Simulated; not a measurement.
# La2As4Cu2, r2SCAN: a self-consistent calculation at fixed positions

Program: an electronic-structure code (development build), plane waves with its own PAW datasets. The cell is a known structure type with other elements put in, at an estimated volume. It was generated, and needn't be a real material.

## Input

Lengths are in Å, energies in eV and positions fractional. Keys for the starting density, mixing and convergence are left out.

```yaml
crystal:
  lattice:
    - [4.028713, 0.0, 0.0]
    - [0.0, 4.028713, 0.0]
    - [0.0, 0.0, 10.221266]
  atoms:
    - { symbol: La, position: [0.25, 0.25, 0.23632] }
    - { symbol: La, position: [0.75, 0.75, 0.76368] }
    - { symbol: As, position: [0.75, 0.25, 0.0] }
    - { symbol: As, position: [0.25, 0.75, 0.0] }
    - { symbol: As, position: [0.75, 0.75, 0.33565] }
    - { symbol: As, position: [0.25, 0.25, 0.66435] }
    - { symbol: Cu, position: [0.75, 0.25, 0.5] }
    - { symbol: Cu, position: [0.25, 0.75, 0.5] }
kpoints:
  mp_grid: { grid: [5, 5, 2], shift: [0.0, 0.0, 0.0] }
magnetization:
  spin_polarized: false
scf:
  occupations: { method: fermi_dirac }
  lower_state_search: "off"
hamiltonian:
  pseudopotentials: { kind: paw }
  xc: r2scan
basis:
  ecutwfc: 500
```

## Result

- Free energy: -45257.6508 eV per cell, -5657.2063 eV per atom (its zero depends on the PAW datasets)
- Energy extrapolated to zero smearing: -45257.6120 eV per cell
- Valence electrons: 120
- k-points at the start of the run: 12
- Spin: not polarised

Electrons near each atom are the smooth valence density's integral over a sphere (radii in Å: La 1.40, As 1.40, Cu 1.40). The spheres may overlap, only waves up to 11 Å⁻¹ are summed, and the values aren't ionic charges.

| Atom | Electrons |
|---|---|
| La 1 | 8.24 |
| La 2 | 8.24 |
| As 3 | 13.97 |
| As 4 | 13.97 |
| As 5 | 14.27 |
| As 6 | 14.27 |
| Cu 7 | 18.40 |
| Cu 8 | 18.40 |

Long-wave Fourier components of the smooth valence density, as its integral over the cell times exp(-iG·r), in electrons:

| h k l | d, Å | Re | Im |
|---|---|---|---|
| 0 0 1 | 10.221 | -21.3 | 0.00 |
| 0 0 2 | 5.111 | 33.1 | 0.00 |
| 0 1 1 | 3.748 | 8.80 | 0.00 |
| 0 1 -1 | 3.748 | -8.80 | 0.00 |
| 1 0 1 | 3.748 | 8.80 | 0.00 |
| 1 0 -1 | 3.748 | -8.80 | 0.00 |
| 0 0 3 | 3.407 | 10.2 | 0.00 |
| 0 1 2 | 3.164 | -19.9 | 0.00 |
| 0 1 -2 | 3.164 | 19.9 | 0.00 |
| 1 0 2 | 3.164 | -19.9 | 0.00 |
| 1 0 -2 | 3.164 | 19.9 | 0.00 |
| 1 1 0 | 2.849 | 21.3 | 0.00 |
| 1 -1 0 | 2.849 | -21.3 | 0.00 |
| 1 1 1 | 2.744 | 0.12 | 0.00 |

This state isn't known to be the ground state.
